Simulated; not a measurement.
# SeLi2, PBE: a self-consistent calculation at fixed positions

Program: an electronic-structure code (development build), plane waves with its own PAW datasets. The cell is strained, with displaced atoms. It was generated, and needn't be a real material.

## Input

Lengths are in Å, energies in eV and positions fractional. Keys for the starting density, mixing and convergence are left out.

```yaml
crystal:
  lattice:
    - [-0.018105, 2.953246, 3.001347]
    - [2.93481, 0.01032, 2.972921]
    - [3.052847, 3.042858, -0.107717]
  atoms:
    - { symbol: Se, position: [0.99694, 0.999915, 0.071263] }
    - { symbol: Li, position: [0.284834, 0.301461, 0.206614] }
    - { symbol: Li, position: [0.760877, 0.723395, 0.769805] }
kpoints:
  mp_grid: { grid: [5, 5, 5], shift: [0.0, 0.5, 0.5] }
magnetization:
  spin_polarized: false
scf:
  occupations: { method: fermi_dirac, width: 0.0656 }
  lower_state_search: "off"
hamiltonian:
  pseudopotentials: { kind: paw }
  xc: pbe
basis:
  ecutwfc: 420
```

## Result

- Free energy: -5882.0936 eV per cell, -1960.6979 eV per atom (its zero depends on the PAW datasets)
- Energy extrapolated to zero smearing: -5882.0936 eV per cell
- Valence electrons: 22
- k-points at the start of the run: 63
- Spin: not polarised

Electrons near each atom are the smooth valence density's integral over a sphere (radii in Å: Se 1.40, Li 1.40). The spheres may overlap, only waves up to 11 Å⁻¹ are summed, and the values aren't ionic charges.

| Atom | Electrons |
|---|---|
| Se 1 | 15.18 |
| Li 2 | 2.89 |
| Li 3 | 2.78 |

Long-wave Fourier components of the smooth valence density, as its integral over the cell times exp(-iG·r), in electrons:

| h k l | d, Å | Re | Im |
|---|---|---|---|
| 0 0 1 | 3.599 | 11.8 | -5.26 |
| 1 0 0 | 3.459 | 11.7 | 0.28 |
| 1 1 1 | 3.433 | 11.3 | -5.02 |
| 0 1 0 | 3.416 | 10.9 | 0.09 |
| 1 1 0 | 3.038 | 7.61 | 1.00 |
| 0 1 1 | 2.999 | 6.18 | -4.73 |
| 1 0 1 | 2.991 | 6.28 | -4.29 |
| 1 0 -1 | 2.183 | 10.5 | 3.12 |
| 0 1 -1 | 2.159 | 10.3 | 3.15 |
| 1 1 2 | 2.153 | 8.45 | -6.60 |
| 2 1 1 | 2.105 | 10.3 | -4.09 |
| 1 2 1 | 2.089 | 10.1 | -3.96 |
| 1 -1 0 | 2.084 | 11.0 | -0.05 |
| 1 1 -1 | 1.869 | 5.02 | 3.65 |

This state isn't known to be the ground state.
